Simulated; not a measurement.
# Au2Pd2O4, a composed functional: a self-consistent calculation at fixed positions

Program: an electronic-structure code (development build), plane waves with its own PAW datasets. The cell is a known structure type with other elements put in, then strained and with its atoms displaced. It was generated, and needn't be a real material.

## Input

Lengths are in Å, energies in eV and positions fractional. Keys for the starting density, mixing and convergence are left out.

```yaml
crystal:
  lattice:
    - [1.637101, 2.785103, 0.000485]
    - [-1.664458, 2.800898, -0.008695]
    - [0.031737, -0.016389, 11.36196]
  atoms:
    - { symbol: Au, position: [0.295022, 0.342533, 0.245979] }
    - { symbol: Au, position: [0.669803, 0.710033, 0.747799] }
    - { symbol: Pd, position: [0.954853, 0.020694, 0.999769] }
    - { symbol: Pd, position: [0.009301, 0.998923, 0.496901] }
    - { symbol: O, position: [0.310598, 0.339848, 0.068729] }
    - { symbol: O, position: [0.658804, 0.700044, 0.577498] }
    - { symbol: O, position: [0.303738, 0.304627, 0.419714] }
    - { symbol: O, position: [0.689437, 0.629774, 0.912125] }
kpoints:
  mp_grid: { grid: [4, 4, 1], shift: [0, 0, 0] }
magnetization:
  spin_polarized: false
scf:
  occupations: { method: fermi_dirac }
hamiltonian:
  pseudopotentials: { kind: paw }
  xc:
    exchange: hjs_pbesol
    correlation: pbesol
    exx: { coeff: 0.242, omega: 0.278 }
total_charge: 1
basis:
  ecutwfc: 420
```

## Result

The hybrid ran on the mesh above. Its free energy and density were then corrected to a 6×6×2 mesh, by adding the change that a PBEsol run showed between the two meshes.

- Free energy: -42196.8224 eV per cell, -5274.6028 eV per atom (its zero depends on the PAW datasets)
- Valence electrons: 97
- k-points at the start of the run: 10
- Spin: not polarised

Electrons near each atom are the smooth valence density's integral over a sphere (radii in Å: Au 1.40, Pd 1.40, O 0.95). The spheres may overlap, only waves up to 11 Å⁻¹ are summed, and the values aren't ionic charges.

| Atom | Electrons |
|---|---|
| Au 1 | 17.88 |
| Au 2 | 18.09 |
| Pd 3 | 17.47 |
| Pd 4 | 17.50 |
| O 5 | 5.66 |
| O 6 | 5.66 |
| O 7 | 5.67 |
| O 8 | 5.68 |

Long-wave Fourier components of the smooth valence density, as its integral over the cell times exp(-iG·r), in electrons:

| h k l | d, Å | Re | Im |
|---|---|---|---|
| 0 0 1 | 11.362 | 0.21 | 0.22 |
| 0 0 2 | 5.681 | 10.4 | 0.21 |
| 0 0 3 | 3.787 | -0.37 | -0.55 |
| 0 1 0 | 2.854 | 5.23 | -0.34 |
| 0 0 4 | 2.840 | 37.8 | 1.81 |
| 1 0 0 | 2.830 | 6.29 | 1.04 |
| 1 1 0 | 2.793 | -3.43 | 0.93 |
| 0 1 -1 | 2.772 | 23.9 | -5.05 |
| 0 1 1 | 2.764 | -28.4 | 0.04 |
| 1 0 1 | 2.748 | -26.6 | 0.42 |
| 1 0 -1 | 2.744 | 26.7 | 6.22 |
| 1 1 -1 | 2.714 | -20.0 | 3.44 |
| 1 1 1 | 2.710 | 22.5 | 2.28 |
| 0 1 -2 | 2.557 | 22.9 | -3.10 |

This state isn't known to be the ground state.
